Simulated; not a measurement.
# PdO2Ag2, HSE06: a self-consistent calculation at fixed positions

Program: an electronic-structure code (development build), plane waves with its own PAW datasets. The cell is strained, with displaced atoms. It was generated, and needn't be a real material.

## Input

Lengths are in Å, energies in eV and positions fractional. Keys for the starting density, mixing and convergence are left out.

```yaml
crystal:
  lattice:
    - [0.02993, 3.029814, -0.027146]
    - [4.609636, 0.045325, 0.045739]
    - [2.270091, 1.58223, -5.162869]
  atoms:
    - { symbol: Pd, position: [0.996504, 0.992141, 0.985442], spin: 1.0 }
    - { symbol: O, position: [0.450804, 0.857355, 0.268527] }
    - { symbol: O, position: [0.605884, 0.132235, 0.710867] }
    - { symbol: Ag, position: [0.328286, 0.408298, 0.248532] }
    - { symbol: Ag, position: [0.74887, 0.668815, 0.648598] }
kpoints:
  mp_grid: { grid: [4, 3, 2], shift: [0, 0, 0] }
magnetization:
  spin_polarized: true
scf:
  occupations: { method: gaussian, width: 0.0357 }
hamiltonian:
  pseudopotentials: { kind: paw }
  xc: hse06
basis:
  ecutwfc: 420
```

## Result

The hybrid ran on the mesh above. Its free energy and density were then corrected to a 6×4×4 mesh, by adding the change that a PBE run showed between the two meshes.

- Free energy: -23292.5143 eV per cell, -4658.5029 eV per atom (its zero depends on the PAW datasets)
- Valence electrons: 68
- k-points at the start of the run: 14
- Spin: collinear, with every site's spin moment under 0.01 μB

Electrons near each atom are the smooth valence density's integral over a sphere (radii in Å: Pd 1.40, O 0.95, Ag 1.40). The spheres may overlap, only waves up to 11 Å⁻¹ are summed, and the values aren't ionic charges.

| Atom | Electrons |
|---|---|
| Pd 1 | 17.56 |
| O 2 | 5.66 |
| O 3 | 5.59 |
| Ag 4 | 17.96 |
| Ag 5 | 17.93 |

Long-wave Fourier components of the smooth valence density, as its integral over the cell times exp(-iG·r), in electrons:

| h k l | d, Å | Re | Im |
|---|---|---|---|
| 0 0 1 | 5.171 | 3.69 | -1.89 |
| 0 1 0 | 4.241 | 0.63 | 5.94 |
| 0 1 1 | 4.179 | 5.79 | 1.43 |
| 1 0 1 | 2.921 | -12.2 | -0.13 |
| 1 0 0 | 2.893 | -2.20 | 3.11 |
| 0 1 -1 | 2.787 | 21.9 | -11.8 |
| 0 1 2 | 2.735 | 24.5 | 10.4 |
| 0 0 2 | 2.585 | -11.9 | -10.1 |
| 1 1 1 | 2.555 | 24.0 | -1.24 |
| 1 -1 0 | 2.508 | 22.0 | 1.22 |
| 0 2 1 | 2.304 | 35.0 | -0.61 |
| 1 0 2 | 2.296 | 30.0 | 7.53 |
| 1 1 2 | 2.294 | 11.4 | 2.01 |
| 1 1 0 | 2.287 | -2.11 | 5.85 |

This state isn't known to be the ground state.
